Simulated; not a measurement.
# K2Sb4, a composed functional: a self-consistent calculation at fixed positions

Program: an electronic-structure code (development build), plane waves with its own PAW datasets. The cell is a known structure type with other elements put in, at an estimated volume. It was generated, and needn't be a real material.

## Input

Lengths are in Å, energies in eV and positions fractional. Keys for the starting density, mixing and convergence are left out.

```yaml
crystal:
  lattice:
    - [6.45434, 0.0, 0.0]
    - [0.0, 7.234244, 0.0]
    - [0.0, 0.0, 3.538003]
  atoms:
    - { symbol: K, position: [0.0, 0.0, 0.0] }
    - { symbol: K, position: [0.5, 0.5, 0.5] }
    - { symbol: Sb, position: [0.188, 0.357, 0.0] }
    - { symbol: Sb, position: [0.812, 0.643, 0.0] }
    - { symbol: Sb, position: [0.688, 0.143, 0.5] }
    - { symbol: Sb, position: [0.312, 0.857, 0.5] }
kpoints:
  mp_grid: { grid: [2, 2, 3], shift: [0, 0, 0] }
magnetization:
  spin_polarized: false
scf:
  occupations: { method: fermi_dirac, width: 0.0279 }
hamiltonian:
  pseudopotentials: { kind: paw }
  xc:
    exchange: pbe
    correlation: pbe
    exx: { coeff: 0.498, omega: 0.202 }
basis:
  ecutwfc: 420
```

## Result

The hybrid ran on the mesh above. Its free energy and density were then corrected to a 3×3×5 mesh, by adding the change that a PBE run showed between the two meshes.

- Free energy: -29043.3064 eV per cell, -4840.5511 eV per atom (its zero depends on the PAW datasets)
- Valence electrons: 78
- k-points at the start of the run: 8
- Spin: not polarised

Electrons near each atom are the smooth valence density's integral over a sphere (radii in Å: K 1.40, Sb 1.40). The spheres may overlap, only waves up to 11 Å⁻¹ are summed, and the values aren't ionic charges.

| Atom | Electrons |
|---|---|
| K 1 | 8.21 |
| K 2 | 8.21 |
| Sb 3 | 12.98 |
| Sb 4 | 12.98 |
| Sb 5 | 12.98 |
| Sb 6 | 12.98 |

Long-wave Fourier components of the smooth valence density, as its integral over the cell times exp(-iG·r), in electrons:

| h k l | d, Å | Re | Im |
|---|---|---|---|
| 1 1 0 | 4.816 | 2.45 | 0.00 |
| 1 -1 0 | 4.816 | 2.45 | 0.00 |
| 0 2 0 | 3.617 | 2.49 | 0.00 |
| 2 0 0 | 3.227 | -15.9 | 0.00 |
| 0 1 1 | 3.178 | -12.5 | 0.00 |
| 0 1 -1 | 3.178 | -12.5 | 0.00 |
| 1 2 0 | 3.155 | 33.2 | 0.00 |
| 1 -2 0 | 3.155 | -33.2 | 0.00 |
| 1 0 1 | 3.103 | 24.0 | 0.00 |
| 1 0 -1 | 3.103 | 24.0 | 0.00 |
| 2 1 0 | 2.947 | -19.0 | 0.00 |
| 2 -1 0 | 2.947 | 19.0 | 0.00 |
| 1 1 1 | 2.851 | -24.3 | 0.00 |
| 1 1 -1 | 2.851 | -24.3 | 0.00 |

This state isn't known to be the ground state.
